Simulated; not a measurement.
# Ag4Sc4O8, RPBE: a self-consistent calculation at fixed positions

Program: an electronic-structure code (development build), plane waves with its own PAW datasets. The cell is a slab in vacuum. It was generated, and needn't be a real material.

## Input

Lengths are in Å, energies in eV and positions fractional. Keys for the starting density, mixing and convergence are left out.

```yaml
crystal:
  lattice:
    - [5.530604, 0.0, 0.0]
    - [0.010444, 12.687457, 0.0]
    - [0.0, 0.0, 18.79058023]
  atoms:
    - { symbol: Ag, position: [0.585352, 0.254448, 0.45316534] }
    - { symbol: Ag, position: [0.077737, 0.237428, 0.53864495] }
    - { symbol: Ag, position: [0.910755, 0.749333, 0.45253588] }
    - { symbol: Ag, position: [0.41064, 0.740618, 0.54764569] }
    - { symbol: Sc, position: [0.243607, 0.005243, 0.45235431] }
    - { symbol: Sc, position: [0.722363, 0.989302, 0.54035912] }
    - { symbol: Sc, position: [0.245385, 0.492871, 0.45551966] }
    - { symbol: Sc, position: [0.737409, 0.491307, 0.5310994] }
    - { symbol: O, position: [0.595239, 0.079916, 0.45311928] }
    - { symbol: O, position: [0.067068, 0.082943, 0.54644083] }
    - { symbol: O, position: [0.90905, 0.581501, 0.45777918] }
    - { symbol: O, position: [0.417948, 0.58161, 0.5443395] }
    - { symbol: O, position: [0.58225, 0.424214, 0.45325746] }
    - { symbol: O, position: [0.081637, 0.418387, 0.54140912] }
    - { symbol: O, position: [0.898779, 0.911726, 0.45247313] }
    - { symbol: O, position: [0.438615, 0.913768, 0.53749149] }
kpoints:
  mp_grid: { grid: [3, 2, 1], shift: [0.0, 0.0, 0.0] }
magnetization:
  spin_polarized: false
scf:
  occupations: { method: methfessel_paxton, width: 0.0485 }
  lower_state_search: "off"
hamiltonian:
  pseudopotentials: { kind: paw }
  xc: rpbe
efield:
  axis: 3
  dipole_correction: true
  amplitude: 0.171
basis:
  ecutwfc: 420
```

## Result

- Free energy: -43515.4492 eV per cell, -2719.7156 eV per atom (its zero depends on the PAW datasets)
- Energy extrapolated to zero smearing: -43515.4492 eV per cell
- Valence electrons: 168
- k-points at the start of the run: 4
- Spin: not polarised

Electrons near each atom are the smooth valence density's integral over a sphere (radii in Å: Ag 1.40, Sc 1.40, O 0.95). The spheres may overlap, only waves up to 11 Å⁻¹ are summed, and the values aren't ionic charges.

| Atom | Electrons |
|---|---|
| Ag 1 | 17.94 |
| Ag 2 | 18.08 |
| Ag 3 | 18.04 |
| Ag 4 | 18.03 |
| Sc 5 | 9.43 |
| Sc 6 | 10.01 |
| Sc 7 | 9.70 |
| Sc 8 | 10.08 |
| O 9 | 5.58 |
| O 10 | 5.61 |
| O 11 | 5.63 |
| O 12 | 5.62 |
| O 13 | 5.70 |
| O 14 | 5.59 |
| O 15 | 5.60 |
| O 16 | 5.68 |

Long-wave Fourier components of the smooth valence density, as the integral over the cell of the density times exp(-iG·r), in electrons:

| h k l | d, Å | Re | Im |
|---|---|---|---|
| 0 0 1 | 18.791 | -160 | -2.78 |
| 0 1 0 | 12.688 | -0.61 | -0.01 |
| 0 1 1 | 10.515 | -0.25 | 0.60 |
| 0 1 -1 | 10.515 | 1.79 | -0.07 |
| 0 0 2 | 9.395 | 137 | 4.78 |
| 0 1 2 | 7.551 | 0.58 | -1.61 |
| 0 1 -2 | 7.551 | -2.98 | -0.30 |
| 0 2 0 | 6.344 | -7.88 | -1.35 |
| 0 0 3 | 6.263 | -103 | -5.51 |
| 0 2 1 | 6.010 | 8.75 | 0.67 |
| 0 2 -1 | 6.010 | 5.63 | 1.75 |
| 0 1 3 | 5.616 | -0.31 | 2.84 |
| 0 1 -3 | 5.616 | 3.89 | 0.93 |
| 1 0 0 | 5.531 | -1.51 | 3.05 |

This state isn't known to be the ground state.
